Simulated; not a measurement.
# Ir6Ga9, a composed functional: a self-consistent calculation at fixed positions

Program: an electronic-structure code (development build), plane waves with its own PAW datasets. The cell is a known structure type with other elements put in, then strained and with its atoms displaced. It was generated, and needn't be a real material.

## Input

Lengths are in Å, energies in eV and positions fractional. Keys for the starting density, mixing and convergence are left out.

```yaml
crystal:
  lattice:
    - [6.140719, -0.016232, 0.021741]
    - [-0.016232, 6.096903, -0.003146]
    - [0.021741, -0.003146, 6.150293]
  atoms:
    - { symbol: Ir, position: [0.996309, 0.506968, 0.556618] }
    - { symbol: Ir, position: [0.48738, 0.996905, 0.489125] }
    - { symbol: Ir, position: [0.460106, 0.51426, 0.023752] }
    - { symbol: Ir, position: [0.528275, 0.007891, 0.990203] }
    - { symbol: Ir, position: [0.960599, 0.51009, 0.004464] }
    - { symbol: Ir, position: [0.019929, 0.98975, 0.535201] }
    - { symbol: Ga, position: [0.973859, 0.997422, 0.99954] }
    - { symbol: Ga, position: [0.298808, 0.300235, 0.297005] }
    - { symbol: Ga, position: [0.711204, 0.272402, 0.309767] }
    - { symbol: Ga, position: [0.703693, 0.719163, 0.278584] }
    - { symbol: Ga, position: [0.304943, 0.730258, 0.288237] }
    - { symbol: Ga, position: [0.30248, 0.645617, 0.677745] }
    - { symbol: Ga, position: [0.719818, 0.698479, 0.684422] }
    - { symbol: Ga, position: [0.700748, 0.274094, 0.725681] }
    - { symbol: Ga, position: [0.284482, 0.297484, 0.705884] }
kpoints:
  mp_grid: { grid: [3, 3, 3], shift: [0.5, 0.0, 0.5] }
magnetization:
  spin_polarized: false
scf:
  occupations: { method: fermi_dirac }
  lower_state_search: "off"
hamiltonian:
  pseudopotentials: { kind: paw }
  xc:
    exchange: { pbe: { weight: 1.0, kappa: 0.542, mu: 0.1653 } }
    correlation: pbesol
basis:
  ecutwfc: 420
```

## Result

- Free energy: -104996.6218 eV per cell, -6999.7748 eV per atom (its zero depends on the PAW datasets)
- Energy extrapolated to zero smearing: -104996.5136 eV per cell
- Valence electrons: 219
- k-points at the start of the run: 14
- Spin: not polarised

Electrons near each atom are the smooth valence density's integral over a sphere (radii in Å: Ir 1.40, Ga 1.40). The spheres may overlap, only waves up to 11 Å⁻¹ are summed, and the values aren't ionic charges.

| Atom | Electrons |
|---|---|
| Ir 1 | 16.49 |
| Ir 2 | 16.38 |
| Ir 3 | 16.29 |
| Ir 4 | 15.83 |
| Ir 5 | 15.82 |
| Ir 6 | 15.79 |
| Ga 7 | 11.81 |
| Ga 8 | 12.51 |
| Ga 9 | 12.32 |
| Ga 10 | 12.48 |
| Ga 11 | 12.76 |
| Ga 12 | 13.02 |
| Ga 13 | 12.71 |
| Ga 14 | 12.51 |
| Ga 15 | 12.77 |

Long-wave Fourier components of the smooth valence density, as its integral over the cell times exp(-iG·r), in electrons:

| h k l | d, Å | Re | Im |
|---|---|---|---|
| 0 0 1 | 6.150 | -14.5 | 4.86 |
| 1 0 0 | 6.141 | -14.0 | 2.33 |
| 0 1 0 | 6.097 | -13.2 | 1.64 |
| 1 0 1 | 4.361 | -8.01 | 18.4 |
| 1 -1 0 | 4.338 | -8.10 | 5.05 |
| 0 1 -1 | 4.332 | -12.4 | 4.12 |
| 1 0 -1 | 4.330 | -6.57 | -3.06 |
| 0 1 1 | 4.328 | -3.85 | -6.17 |
| 1 1 0 | 4.315 | -10.1 | 7.89 |
| 1 -1 1 | 3.554 | 7.70 | 4.22 |
| 1 1 1 | 3.539 | 2.95 | 0.88 |
| 1 -1 -1 | 3.535 | 6.91 | 4.22 |
| 1 1 -1 | 3.525 | 12.4 | 7.04 |
| 0 0 2 | 3.075 | 6.78 | -14.7 |

This state isn't known to be the ground state.
